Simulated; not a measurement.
# CoO2H, revPBE: a self-consistent calculation at fixed positions

Program: an electronic-structure code (development build), plane waves with its own PAW datasets. The cell matches entry 9009884 of the Crystallography Open Database, at 0.998 times its volume per atom.

## Input

Lengths are in Å, energies in eV and positions fractional. Keys for the starting density, mixing and convergence are left out.

```yaml
crystal:
  lattice:
    - [1.42463302, 0.82250945, 4.3806641]
    - [-1.42463302, 0.82250945, 4.3806641]
    - [0.0, -1.6450289, 4.3806641]
  atoms:
    - { symbol: Co, position: [0.0, 0.0, 0.0] }
    - { symbol: O, position: [0.4051, 0.4051, 0.4051] }
    - { symbol: O, position: [0.5949, 0.5949, 0.5949] }
    - { symbol: H, position: [0.5, 0.5, 0.5] }
kpoints:
  mp_grid: { grid: [7, 7, 7], shift: [0.0, 0.0, 0.0] }
magnetization:
  spin_polarized: false
scf:
  occupations: { method: fermi_dirac }
hamiltonian:
  pseudopotentials: { kind: paw }
  xc: revpbe
basis:
  ecutwfc: 420
```

## Result

- Free energy: -6282.0084 eV per cell, -1570.5021 eV per atom (its zero depends on the PAW datasets)
- Energy extrapolated to zero smearing: -6282.0077 eV per cell
- Valence electrons: 30
- k-points at the start of the run: 44
- Spin: not polarised

Electrons near each atom are the smooth valence density's integral over a sphere (radii in Å: Co 1.39, O 0.95, H 0.66). The spheres may overlap, only waves up to 11 Å⁻¹ are summed, and the values aren't ionic charges.

| Atom | Electrons |
|---|---|
| Co 1 | 18.05 |
| O 2 | 5.79 |
| O 3 | 5.79 |
| H 4 | 0.75 |

Long-wave Fourier components of the smooth valence density, as its integral over the cell times exp(-iG·r), in electrons:

| h k l | d, Å | Re | Im |
|---|---|---|---|
| 1 1 1 | 4.381 | 16.0 | 0.00 |
| 0 0 1 | 2.425 | 4.43 | 0.00 |
| 0 1 0 | 2.425 | 4.43 | 0.00 |
| 1 0 0 | 2.425 | 4.43 | 0.00 |
| 1 0 1 | 2.310 | 13.8 | 0.00 |
| 0 1 1 | 2.310 | 13.8 | 0.00 |
| 1 1 0 | 2.310 | 13.8 | 0.00 |
| 2 2 2 | 2.190 | 4.48 | 0.00 |
| 1 1 2 | 1.973 | 5.49 | 0.00 |
| 2 1 1 | 1.973 | 5.49 | 0.00 |
| 1 2 1 | 1.973 | 5.49 | 0.00 |
| 2 1 2 | 1.799 | 13.4 | 0.00 |
| 1 2 2 | 1.799 | 13.4 | 0.00 |
| 2 2 1 | 1.799 | 13.4 | 0.00 |

This state isn't known to be the ground state.
